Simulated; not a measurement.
# ReTmF6Ba2, r2SCAN: a self-consistent calculation at fixed positions

Program: an electronic-structure code (development build), plane waves with its own PAW datasets. The cell is a known structure type with other elements put in, at an estimated volume. It was generated, and needn't be a real material.

## Input

Lengths are in Å, energies in eV and positions fractional. Keys for the starting density, mixing and convergence are left out.

```yaml
crystal:
  lattice:
    - [0.0, 4.381168, 4.381168]
    - [4.381168, 0.0, 4.381168]
    - [4.381168, 4.381168, 0.0]
  atoms:
    - { symbol: Re, position: [0.0, 0.0, 0.0] }
    - { symbol: Tm, position: [0.5, 0.5, 0.5] }
    - { symbol: F, position: [0.75, 0.25, 0.25] }
    - { symbol: F, position: [0.25, 0.75, 0.25] }
    - { symbol: F, position: [0.25, 0.75, 0.75] }
    - { symbol: F, position: [0.75, 0.25, 0.75] }
    - { symbol: F, position: [0.25, 0.25, 0.75] }
    - { symbol: F, position: [0.75, 0.75, 0.25] }
    - { symbol: Ba, position: [0.25, 0.25, 0.25] }
    - { symbol: Ba, position: [0.75, 0.75, 0.75] }
kpoints:
  mp_grid: { grid: [4, 4, 4], shift: [0.0, 0.0, 0.0] }
magnetization:
  spin_polarized: false
scf:
  occupations: { method: gaussian, width: 0.2069 }
  lower_state_search: standard
hamiltonian:
  pseudopotentials: { kind: paw }
  xc: r2scan
basis:
  ecutwfc: 500
```

## Result

- Free energy: -40597.4463 eV per cell, -4059.7446 eV per atom (its zero depends on the PAW datasets)
- Energy extrapolated to zero smearing: -40597.3154 eV per cell
- Valence electrons: 100
- k-points at the start of the run: 36 (the crystal's symmetry wasn't imposed)
- Spin: not polarised

Electrons near each atom are the smooth valence density's integral over a sphere (radii in Å: Re 1.40, Tm 1.40, F 0.96, Ba 1.40). The spheres may overlap, only waves up to 11 Å⁻¹ are summed, and the values aren't ionic charges.

| Atom | Electrons |
|---|---|
| Re 1 | 13.63 |
| Tm 2 | 21.30 |
| F 3 | 6.76 |
| F 4 | 6.76 |
| F 5 | 6.76 |
| F 6 | 6.76 |
| F 7 | 6.76 |
| F 8 | 6.76 |
| Ba 9 | 7.36 |
| Ba 10 | 7.36 |

Long-wave Fourier components of the smooth valence density, as its integral over the cell times exp(-iG·r), in electrons:

| h k l | d, Å | Re | Im |
|---|---|---|---|
| 0 0 1 | 5.059 | -7.61 | 0.00 |
| 0 1 0 | 5.059 | -7.61 | 0.00 |
| 1 0 0 | 5.059 | -7.61 | 0.00 |
| 1 1 1 | 5.059 | -7.61 | 0.00 |
| 0 1 1 | 4.381 | 31.2 | 0.00 |
| 1 0 1 | 4.381 | 31.2 | 0.00 |
| 1 1 0 | 4.381 | 31.2 | 0.00 |
| 0 1 -1 | 3.098 | 20.9 | 0.00 |
| 1 0 -1 | 3.098 | 20.9 | 0.00 |
| 1 1 2 | 3.098 | 20.9 | 0.00 |
| 1 2 1 | 3.098 | 20.9 | 0.00 |
| 1 -1 0 | 3.098 | 20.9 | 0.00 |
| 2 1 1 | 3.098 | 20.9 | 0.00 |
| 0 1 2 | 2.642 | -7.59 | 0.00 |

This state isn't known to be the ground state.
